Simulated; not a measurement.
# Mg8ReMo7N16, r2SCAN: a self-consistent calculation at fixed positions

Program: an electronic-structure code (development build), plane waves with its own PAW datasets. The cell is a crystal's, with a point defect. It was generated, and needn't be a real material.

## Input

Lengths are in Å, energies in eV and positions fractional. Keys for the starting density, mixing and convergence are left out.

```yaml
crystal:
  lattice:
    - [4.462299, 2.580907, -0.010713]
    - [-2.96847, 5.150759, 0.011903]
    - [2.943066, 0.010235, 10.763492]
  atoms:
    - { symbol: Mg, position: [0.018097, 0.987296, 0.99477] }
    - { symbol: Mg, position: [0.016207, 0.509917, 0.000761] }
    - { symbol: Mg, position: [0.505443, 0.258197, 0.98352] }
    - { symbol: Mg, position: [0.482411, 0.759156, 0.001369] }
    - { symbol: Mg, position: [0.230389, 0.41613, 0.505743] }
    - { symbol: Mg, position: [0.251262, 0.866855, 0.511936] }
    - { symbol: Mg, position: [0.743338, 0.117078, 0.504409] }
    - { symbol: Mg, position: [0.757702, 0.624653, 0.50342] }
    - { symbol: Re, position: [0.315943, 0.21706, 0.748583] }
    - { symbol: Mo, position: [0.299627, 0.665627, 0.736132] }
    - { symbol: Mo, position: [0.773936, 0.417332, 0.758303] }
    - { symbol: Mo, position: [0.778761, 0.921752, 0.756072] }
    - { symbol: Mo, position: [0.211478, 0.087583, 0.246432] }
    - { symbol: Mo, position: [0.231777, 0.546245, 0.252088] }
    - { symbol: Mo, position: [0.725132, 0.31691, 0.24148] }
    - { symbol: Mo, position: [0.706612, 0.814339, 0.245528] }
    - { symbol: "N", position: [0.080955, 0.265474, 0.13678] }
    - { symbol: "N", position: [0.080436, 0.812593, 0.145546] }
    - { symbol: "N", position: [0.61912, 0.031014, 0.129337] }
    - { symbol: "N", position: [0.581031, 0.568291, 0.136115] }
    - { symbol: "N", position: [0.015511, 0.145848, 0.637327] }
    - { symbol: "N", position: [0.020516, 0.674721, 0.637015] }
    - { symbol: "N", position: [0.522424, 0.428231, 0.629884] }
    - { symbol: "N", position: [0.490543, 0.92135, 0.623535] }
    - { symbol: "N", position: [0.510295, 0.082153, 0.354053] }
    - { symbol: "N", position: [0.445986, 0.583907, 0.361085] }
    - { symbol: "N", position: [0.970276, 0.332119, 0.372954] }
    - { symbol: "N", position: [0.999508, 0.819695, 0.35728] }
    - { symbol: "N", position: [0.39351, 0.452515, 0.861619] }
    - { symbol: "N", position: [0.40807, 0.963006, 0.86933] }
    - { symbol: "N", position: [0.909154, 0.22536, 0.874515] }
    - { symbol: "N", position: [0.930738, 0.694218, 0.857268] }
kpoints:
  mp_grid: { grid: [4, 3, 2], shift: [0.5, 0.0, 0.5] }
magnetization:
  spin_polarized: false
scf:
  occupations: { method: fermi_dirac, width: 0.0253 }
  lower_state_search: "off"
hamiltonian:
  pseudopotentials: { kind: paw }
  xc: r2scan
basis:
  ecutwfc: 500
```

## Result

- Free energy: -67244.7787 eV per cell, -2101.3993 eV per atom (its zero depends on the PAW datasets)
- Energy extrapolated to zero smearing: -67244.7701 eV per cell
- Valence electrons: 273
- k-points at the start of the run: 12
- Spin: not polarised

Electrons near each atom are the smooth valence density's integral over a sphere (radii in Å: Mg 1.40, Re 1.40, Mo 1.40, N 1.02). The spheres may overlap, only waves up to 11 Å⁻¹ are summed, and the values aren't ionic charges.

| Atom | Electrons |
|---|---|
| Mg 1 | 9.48 |
| Mg 2 | 9.35 |
| Mg 3 | 9.42 |
| Mg 4 | 9.37 |
| Mg 5 | 9.45 |
| Mg 6 | 9.67 |
| Mg 7 | 9.36 |
| Mg 8 | 9.36 |
| Re 9 | 14.25 |
| Mo 10 | 13.40 |
| Mo 11 | 13.19 |
| Mo 12 | 13.01 |
| Mo 13 | 13.23 |
| Mo 14 | 13.52 |
| Mo 15 | 13.19 |
| Mo 16 | 13.38 |
| N 17 | 5.18 |
| N 18 | 5.05 |
| N 19 | 5.01 |
| N 20 | 5.12 |
| N 21 | 4.94 |
| N 22 | 5.11 |
| N 23 | 5.19 |
| N 24 | 5.01 |
| N 25 | 5.01 |
| N 26 | 5.17 |
| N 27 | 5.02 |
| N 28 | 4.94 |
| N 29 | 5.28 |
| N 30 | 5.01 |
| N 31 | 4.98 |
| N 32 | 5.03 |

Long-wave Fourier components of the smooth valence density, as its integral over the cell times exp(-iG·r), in electrons:

| h k l | d, Å | Re | Im |
|---|---|---|---|
| 0 0 1 | 10.772 | 1.03 | 2.76 |
| 0 1 0 | 5.892 | -4.66 | -0.47 |
| 0 1 -1 | 5.485 | 1.68 | -0.34 |
| 0 0 2 | 5.386 | -31.3 | -2.99 |
| 1 0 0 | 5.018 | -2.81 | -3.12 |
| 1 0 1 | 5.009 | 1.08 | -2.98 |
| 0 1 1 | 4.903 | 3.97 | -5.78 |
| 0 1 -2 | 4.268 | -1.74 | 9.14 |
| 1 0 -1 | 4.196 | -1.40 | 4.59 |
| 1 0 2 | 4.179 | 2.99 | -1.22 |
| 1 1 0 | 3.882 | 2.23 | 6.33 |
| 1 -1 1 | 3.874 | 8.47 | -4.09 |
| 1 -1 0 | 3.762 | -1.43 | 5.38 |
| 1 1 1 | 3.761 | -6.15 | -1.58 |

This state isn't known to be the ground state.
